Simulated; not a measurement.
# I6Mo2, PBEsol: a self-consistent calculation at fixed positions

Program: an electronic-structure code (development build), plane waves with its own PAW datasets. The cell is a known structure type with other elements put in, at an estimated volume. It was generated, and needn't be a real material.

## Input

Lengths are in Å, energies in eV and positions fractional. Keys for the starting density, mixing and convergence are left out.

```yaml
crystal:
  lattice:
    - [3.69390713, 6.39803332, 0.0]
    - [-3.69390713, 6.39803332, 0.0]
    - [0.0, 0.0, 5.90405754]
  atoms:
    - { symbol: I, position: [0.833, 0.833, 0.25] }
    - { symbol: I, position: [0.167, 0.666, 0.75] }
    - { symbol: I, position: [0.334, 0.833, 0.25] }
    - { symbol: I, position: [0.167, 0.167, 0.75] }
    - { symbol: I, position: [0.833, 0.334, 0.25] }
    - { symbol: I, position: [0.666, 0.167, 0.75] }
    - { symbol: Mo, position: [0.3333, 0.3334, 0.25], spin: 2, spin_axis: [1.0, 0.0, 0.0] }
    - { symbol: Mo, position: [0.6666, 0.6667, 0.75], spin: 2, spin_axis: [-0.5, 0.86602, 0.0] }
kpoints:
  mp_grid: { grid: [3, 3, 3], shift: [0.0, 0.0, 0.0] }
magnetization:
  noncollinear: true
  spin_orbit: false
scf:
  occupations: { method: fermi_dirac, width: 0.1386 }
hamiltonian:
  pseudopotentials: { kind: paw }
  xc: pbesol
basis:
  ecutwfc: 420
```

## Result

- Free energy: -54379.6559 eV per cell, -6797.4570 eV per atom (its zero depends on the PAW datasets)
- Energy extrapolated to zero smearing: -54379.3454 eV per cell
- Valence electrons: 130
- k-points at the start of the run: 8
- Spin: spinor wavefunctions
- Total spin moment of the cell: about (3.4, 5.9, 0.0) μB

Electrons near each atom are the smooth valence density's integral over a sphere (radii in Å: I 1.40, Mo 1.40). The spheres may overlap, only waves up to 11 Å⁻¹ are summed, and the values aren't ionic charges. The spin moments are the program's own, under a smooth weight round each atom that overlaps its neighbours', so an atom can show some of a neighbour's spin and they needn't add up to the total.

| Atom | Electrons | Spin moment (x, y, z), μB |
|---|---|---|
| I 1 | 14.96 | -0.07, -0.13, 0.00 |
| I 2 | 14.96 | -0.07, -0.13, 0.00 |
| I 3 | 14.96 | -0.07, -0.13, 0.00 |
| I 4 | 14.96 | -0.07, -0.13, 0.00 |
| I 5 | 14.96 | -0.07, -0.13, 0.00 |
| I 6 | 14.96 | -0.07, -0.13, 0.00 |
| Mo 7 | 11.96 | 1.40, 2.41, 0.00 |
| Mo 8 | 11.96 | 1.39, 2.42, 0.00 |

Long-wave Fourier components of the smooth valence density, as its integral over the cell times exp(-iG·r), in electrons:

| h k l | d, Å | Re | Im |
|---|---|---|---|
| 1 0 0 | 6.398 | 2.79 | 0.00 |
| 0 1 0 | 6.398 | 2.79 | 0.00 |
| 1 1 0 | 6.398 | 2.79 | 0.00 |
| 0 1 1 | 4.339 | 5.07 | 0.01 |
| 0 1 -1 | 4.339 | -5.07 | -0.01 |
| 1 0 1 | 4.339 | 5.07 | -0.01 |
| 1 0 -1 | 4.339 | -5.07 | 0.01 |
| 1 1 1 | 4.339 | -5.07 | 0.00 |
| 1 1 -1 | 4.339 | 5.07 | 0.00 |
| 1 -1 0 | 3.694 | -5.31 | 0.01 |
| 2 1 0 | 3.694 | -5.31 | 0.01 |
| 1 2 0 | 3.694 | -5.31 | -0.01 |
| 2 0 0 | 3.199 | -40.0 | -0.01 |
| 0 2 0 | 3.199 | -40.0 | 0.01 |

This state isn't known to be the ground state.
